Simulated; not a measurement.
# Sr15O16, r2SCAN: a self-consistent calculation at fixed positions

Program: an electronic-structure code (development build), plane waves with its own PAW datasets. The cell is a crystal's, with a point defect. It was generated, and needn't be a real material.

## Input

Lengths are in Å, energies in eV and positions fractional. Keys for the starting density, mixing and convergence are left out.

```yaml
crystal:
  lattice:
    - [-5.18227161, 5.18227161, 5.18227161]
    - [5.18227161, -5.18227161, 5.18227161]
    - [5.18227161, 5.18227161, -5.18227161]
  atoms:
    - { symbol: Sr, position: [0.0, 0.25, 0.75] }
    - { symbol: Sr, position: [0.0, 0.5, 0.5] }
    - { symbol: Sr, position: [0.0, 0.75, 0.25] }
    - { symbol: Sr, position: [0.25, 0.0, 0.75] }
    - { symbol: Sr, position: [0.25, 0.25, 0.5] }
    - { symbol: Sr, position: [0.25, 0.5, 0.25] }
    - { symbol: Sr, position: [0.25, 0.75, 0.0] }
    - { symbol: Sr, position: [0.5, 0.0, 0.5] }
    - { symbol: Sr, position: [0.5, 0.25, 0.25] }
    - { symbol: Sr, position: [0.5, 0.5, 0.0] }
    - { symbol: Sr, position: [0.5, 0.75, 0.75] }
    - { symbol: Sr, position: [0.75, 0.0, 0.25] }
    - { symbol: Sr, position: [0.75, 0.25, 0.0] }
    - { symbol: Sr, position: [0.75, 0.5, 0.75] }
    - { symbol: Sr, position: [0.75, 0.75, 0.5] }
    - { symbol: O, position: [0.5, 0.5, 0.5] }
    - { symbol: O, position: [0.5, 0.75, 0.25] }
    - { symbol: O, position: [0.5, 0.0, 0.0] }
    - { symbol: O, position: [0.5, 0.25, 0.75] }
    - { symbol: O, position: [0.75, 0.5, 0.25] }
    - { symbol: O, position: [0.751590763, 0.751590763, 0.0], spin: 0.1667 }
    - { symbol: O, position: [0.751590763, 0.0, 0.751590763], spin: 0.1667 }
    - { symbol: O, position: [0.75, 0.25, 0.5] }
    - { symbol: O, position: [0.0, 0.5, 0.0] }
    - { symbol: O, position: [0.0, 0.751590763, 0.751590763], spin: 0.1667 }
    - { symbol: O, position: [0.0, 0.0, 0.5] }
    - { symbol: O, position: [0.0, 0.248409237, 0.248409237], spin: 0.1667 }
    - { symbol: O, position: [0.25, 0.5, 0.75] }
    - { symbol: O, position: [0.25, 0.75, 0.5] }
    - { symbol: O, position: [0.248409237, 0.0, 0.248409237], spin: 0.1667 }
    - { symbol: O, position: [0.248409237, 0.248409237, 0.0], spin: 0.1667 }
kpoints:
  mp_grid: { grid: [3, 3, 3], shift: [0.5, 0.5, 0.5] }
magnetization:
  spin_polarized: true
scf:
  occupations: { method: fermi_dirac, width: 0.0506 }
hamiltonian:
  pseudopotentials: { kind: paw }
  xc: r2scan
basis:
  ecutwfc: 500
total_charge: -1
```

## Result

- Free energy: -62461.4518 eV per cell, -2014.8855 eV per atom (its zero depends on the PAW datasets)
- Energy extrapolated to zero smearing: -62461.4276 eV per cell
- Valence electrons: 247
- k-points at the start of the run: 4
- Spin: collinear

Electrons near each atom are the smooth valence density's integral over a sphere (radii in Å: Sr 1.40, O 0.95). The spheres may overlap, only waves up to 11 Å⁻¹ are summed, and the values aren't ionic charges. The spin moments are the program's own, from other spheres that don't overlap.

| Atom | Electrons | Spin moment, μB |
|---|---|---|
| Sr 1 | 8.12 | 0.00 |
| Sr 2 | 8.13 | 0.00 |
| Sr 3 | 8.12 | 0.00 |
| Sr 4 | 8.12 | 0.00 |
| Sr 5 | 8.12 | 0.00 |
| Sr 6 | 8.12 | 0.00 |
| Sr 7 | 8.12 | 0.00 |
| Sr 8 | 8.13 | 0.00 |
| Sr 9 | 8.12 | 0.00 |
| Sr 10 | 8.13 | 0.00 |
| Sr 11 | 8.12 | 0.00 |
| Sr 12 | 8.12 | 0.00 |
| Sr 13 | 8.12 | 0.00 |
| Sr 14 | 8.12 | 0.00 |
| Sr 15 | 8.12 | 0.00 |
| O 16 | 5.66 | 0.00 |
| O 17 | 5.66 | 0.00 |
| O 18 | 5.66 | 0.00 |
| O 19 | 5.66 | 0.00 |
| O 20 | 5.66 | 0.00 |
| O 21 | 5.59 | 0.17 |
| O 22 | 5.59 | 0.17 |
| O 23 | 5.66 | 0.00 |
| O 24 | 5.66 | 0.00 |
| O 25 | 5.59 | 0.17 |
| O 26 | 5.66 | 0.00 |
| O 27 | 5.59 | 0.17 |
| O 28 | 5.66 | 0.00 |
| O 29 | 5.66 | 0.00 |
| O 30 | 5.59 | 0.17 |
| O 31 | 5.59 | 0.17 |

Long-wave Fourier components of the smooth valence density, as its integral over the cell times exp(-iG·r), in electrons:

| h k l | d, Å | Re | Im |
|---|---|---|---|
| 0 0 1 | 7.329 | -8.05 | 0.00 |
| 0 1 0 | 7.329 | -8.05 | 0.00 |
| 0 1 -1 | 7.329 | -8.05 | 0.00 |
| 1 0 0 | 7.329 | -8.05 | 0.00 |
| 1 0 -1 | 7.329 | -8.05 | 0.00 |
| 1 -1 0 | 7.329 | -8.05 | 0.00 |
| 1 1 -1 | 5.182 | -7.20 | 0.00 |
| 1 -1 1 | 5.182 | -7.20 | 0.00 |
| 1 -1 -1 | 5.182 | -7.20 | 0.00 |
| 0 1 1 | 4.231 | -6.11 | 0.00 |
| 0 1 -2 | 4.231 | -6.11 | 0.00 |
| 0 2 -1 | 4.231 | -6.11 | 0.00 |
| 1 0 1 | 4.231 | -6.11 | 0.00 |
| 1 0 -2 | 4.231 | -6.11 | 0.00 |

This state isn't known to be the ground state.
